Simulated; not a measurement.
# KAuBi, a composed functional: a self-consistent calculation at fixed positions

Program: an electronic-structure code (development build), plane waves with its own PAW datasets. The cell is a known structure type with other elements put in, then strained and with its atoms displaced. It was generated, and needn't be a real material.

## Input

Lengths are in Å, energies in eV and positions fractional. Keys for the starting density, mixing and convergence are left out.

```yaml
crystal:
  lattice:
    - [-0.046647, 3.592115, 3.414178]
    - [3.477796, -0.004817, 3.372347]
    - [3.485608, 3.558097, -0.012629]
  atoms:
    - { symbol: K, position: [0.960299, 0.033408, 0.035464] }
    - { symbol: Au, position: [0.310789, 0.234053, 0.238186] }
    - { symbol: Bi, position: [0.600124, 0.444817, 0.514866] }
kpoints:
  mp_grid: { grid: [5, 5, 5], shift: [0.0, 0.0, 0.5] }
magnetization:
  spin_polarized: false
scf:
  occupations: { method: cold, width: 0.0154 }
  lower_state_search: "off"
hamiltonian:
  pseudopotentials: { kind: paw }
  xc:
    exchange: { pbe: { weight: 1.0, kappa: 0.862, mu: 0.2312 } }
    correlation: lyp
basis:
  ecutwfc: 420
```

## Result

- Free energy: -27100.8320 eV per cell, -9033.6107 eV per atom (its zero depends on the PAW datasets)
- Energy extrapolated to zero smearing: -27100.8320 eV per cell
- Valence electrons: 43
- k-points at the start of the run: 63
- Spin: not polarised

Electrons near each atom are the smooth valence density's integral over a sphere (radii in Å: K 1.40, Au 1.40, Bi 1.40). The spheres may overlap, only waves up to 11 Å⁻¹ are summed, and the values aren't ionic charges.

| Atom | Electrons |
|---|---|
| K 1 | 8.04 |
| Au 2 | 17.87 |
| Bi 3 | 12.87 |

Long-wave Fourier components of the smooth valence density, as its integral over the cell times exp(-iG·r), in electrons:

| h k l | d, Å | Re | Im |
|---|---|---|---|
| 1 0 0 | 4.079 | -7.66 | -5.87 |
| 0 0 1 | 4.028 | -2.97 | -14.8 |
| 0 1 0 | 4.013 | -2.01 | -19.1 |
| 1 1 1 | 4.007 | -0.36 | 16.7 |
| 1 0 1 | 3.577 | 0.00 | -1.97 |
| 0 1 1 | 3.505 | 1.04 | -2.38 |
| 1 1 0 | 3.399 | 1.72 | 1.32 |
| 1 -1 0 | 2.517 | 16.0 | -7.93 |
| 1 1 2 | 2.490 | 18.9 | -5.72 |
| 2 1 1 | 2.474 | 15.4 | -10.3 |
| 1 0 -1 | 2.459 | 17.4 | -5.48 |
| 0 1 -1 | 2.454 | 19.1 | 2.88 |
| 1 2 1 | 2.421 | 19.0 | -2.71 |
| 2 0 1 | 2.158 | 7.22 | 11.9 |

This state isn't known to be the ground state.
